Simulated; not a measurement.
# As2Mn2Rb2, PBE: a self-consistent calculation at fixed positions

Program: an electronic-structure code (development build), plane waves with its own PAW datasets. The cell matches entry 1521904 of the Crystallography Open Database, at 1.037 times its volume per atom.

## Input

Lengths are in Å, energies in eV and positions fractional. Keys for the starting density, mixing and convergence are left out.

```yaml
crystal:
  lattice:
    - [4.453739, 0.0, 0.0]
    - [0.0, 4.453739, 0.0]
    - [0.0, 0.0, 8.162489]
  atoms:
    - { symbol: As, position: [0.0, 0.5, 0.1884] }
    - { symbol: As, position: [0.5, 0.0, 0.8116] }
    - { symbol: Mn, position: [0.0, 0.0, 0.0] }
    - { symbol: Mn, position: [0.5, 0.5, 0.0] }
    - { symbol: Rb, position: [0.0, 0.5, 0.6434] }
    - { symbol: Rb, position: [0.5, 0.0, 0.3566] }
kpoints:
  mp_grid: { grid: [4, 4, 3], shift: [0.0, 0.0, 0.5] }
magnetization:
  spin_polarized: false
scf:
  occupations: { method: fermi_dirac, width: 0.0544 }
  lower_state_search: "off"
hamiltonian:
  pseudopotentials: { kind: paw }
  xc: pbe
basis:
  ecutwfc: 420
```

## Result

- Free energy: -24042.9790 eV per cell, -4007.1632 eV per atom (its zero depends on the PAW datasets)
- Energy extrapolated to zero smearing: -24042.9130 eV per cell
- Valence electrons: 78
- k-points at the start of the run: 12
- Spin: not polarised

Electrons near each atom are the smooth valence density's integral over a sphere (radii in Å: As 1.40, Mn 1.40, Rb 1.40). The spheres may overlap, only waves up to 11 Å⁻¹ are summed, and the values aren't ionic charges.

| Atom | Electrons |
|---|---|
| As 1 | 13.99 |
| As 2 | 13.99 |
| Mn 3 | 14.08 |
| Mn 4 | 14.08 |
| Rb 5 | 7.48 |
| Rb 6 | 7.48 |

Long-wave Fourier components of the smooth valence density, as the integral over the cell of the density times exp(-iG·r), in electrons:

| h k l | d, Å | Re | Im |
|---|---|---|---|
| 0 0 1 | 8.162 | 29.4 | 0.00 |
| 0 0 2 | 4.081 | 4.28 | 0.00 |
| 0 1 1 | 3.910 | 0.00 | 13.1 |
| 0 1 -1 | 3.910 | 0.00 | -13.1 |
| 1 0 1 | 3.910 | 0.00 | -13.1 |
| 1 0 -1 | 3.910 | 0.00 | 13.1 |
| 1 1 0 | 3.149 | -8.34 | 0.00 |
| 1 -1 0 | 3.149 | -8.34 | 0.00 |
| 0 1 2 | 3.009 | 0.00 | 22.1 |
| 0 1 -2 | 3.009 | 0.00 | -22.1 |
| 1 0 2 | 3.009 | 0.00 | -22.1 |
| 1 0 -2 | 3.009 | 0.00 | 22.1 |
| 1 1 1 | 2.938 | 18.2 | 0.00 |
| 1 1 -1 | 2.938 | 18.2 | 0.00 |

This state isn't known to be the ground state. Spin polarisation was switched off, and a magnetic state may lie much lower.
